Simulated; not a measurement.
# CaF6Cr, LDA +U with spin-orbit coupling: a self-consistent calculation at fixed positions

Program: an electronic-structure code (development build), plane waves with its own PAW datasets. The cell is a known structure type with other elements put in, at an estimated volume. It was generated, and needn't be a real material.

## Input

Lengths are in Å, energies in eV and positions fractional. Keys for the starting density, mixing and convergence are left out.

```yaml
crystal:
  lattice:
    - [2.82653139, 1.63189441, 4.61570416]
    - [-2.82653139, 1.63189441, 4.61570416]
    - [-2.82653139, -4.8956931, 0.0]
  atoms:
    - { symbol: Ca, position: [0.0, 0.5, 0.5] }
    - { symbol: F, position: [0.468, 0.724, 0.234] }
    - { symbol: F, position: [0.958, 0.234, 0.724] }
    - { symbol: F, position: [0.958, 0.234, 0.234] }
    - { symbol: F, position: [0.532, 0.276, 0.766] }
    - { symbol: F, position: [0.042, 0.766, 0.766] }
    - { symbol: F, position: [0.042, 0.766, 0.276] }
    - { symbol: Cr, position: [0.0, 0.0, 0.0], spin: 3, spin_axis: [0.5, 0.28867, 0.8165] }
kpoints:
  mp_grid: { grid: [5, 4, 4], shift: [0.5, 0.0, 0.0] }
magnetization:
  noncollinear: true
  spin_orbit: true
scf:
  occupations: { method: fermi_dirac, width: 0.1341 }
hamiltonian:
  pseudopotentials: { kind: paw_fr }
  xc: lda
  hubbard:
    projectors: all-electron-ortho-atomic
    sites: [{ species: Cr, l: d, u: 5.58, j: 0.48 }]
basis:
  ecutwfc: 420
```

## Result

- Free energy: -9860.5586 eV per cell, -1232.5698 eV per atom (its zero depends on the PAW datasets)
- Energy extrapolated to zero smearing: -9860.5520 eV per cell
- Valence electrons: 66
- k-points at the start of the run: 42
- Spin: spinor wavefunctions
- Total spin moment of the cell: about (0.0, 0.0, 2.0) μB

Electrons near each atom are the smooth valence density's integral over a sphere (radii in Å: Ca 1.40, F 0.96, Cr 1.40). The spheres may overlap, only waves up to 11 Å⁻¹ are summed, and the values aren't ionic charges. The spin moments are the program's own, under a smooth weight round each atom that overlaps its neighbours', so an atom can show some of a neighbour's spin and they needn't add up to the total.

| Atom | Electrons | Spin moment (x, y, z), μB |
|---|---|---|
| Ca 1 | 8.89 | 0.00, 0.00, -0.01 |
| F 2 | 6.70 | 0.00, 0.00, 0.10 |
| F 3 | 6.70 | 0.00, 0.00, 0.10 |
| F 4 | 6.70 | 0.00, 0.00, 0.10 |
| F 5 | 6.70 | 0.00, 0.00, 0.10 |
| F 6 | 6.70 | 0.00, 0.00, 0.10 |
| F 7 | 6.70 | 0.00, 0.00, 0.10 |
| Cr 8 | 14.37 | 0.02, 0.00, 1.94 |

Eigenvalues of the Hubbard occupation matrices (spin and orbital together):

- Cr 8 3d: 0.10 0.14 0.14 0.28 0.28 0.33 0.36 0.36 0.97 0.97

Long-wave Fourier components of the smooth valence density, as the integral over the cell of the density times exp(-iG·r), in electrons:

| h k l | d, Å | Re | Im |
|---|---|---|---|
| 0 1 0 | 4.616 | 4.18 | 0.00 |
| 1 0 -1 | 4.616 | 4.18 | 0.00 |
| 0 0 1 | 4.616 | 4.18 | 0.00 |
| 1 1 0 | 4.616 | 17.4 | 0.00 |
| 0 1 1 | 3.997 | 28.9 | 0.00 |
| 1 0 0 | 3.997 | 28.9 | 0.00 |
| 1 1 -1 | 3.997 | 28.9 | 0.00 |
| 1 -1 -1 | 2.826 | 3.52 | 0.00 |
| 1 1 1 | 2.826 | 4.28 | 0.00 |
| 0 1 -1 | 2.826 | 3.52 | 0.00 |
| 1 0 -2 | 2.826 | 3.52 | 0.00 |
| 1 2 0 | 2.826 | 4.28 | 0.00 |
| 2 1 -1 | 2.826 | 4.28 | 0.00 |
| 1 -1 0 | 2.410 | -0.28 | 0.00 |

This state isn't known to be the ground state.
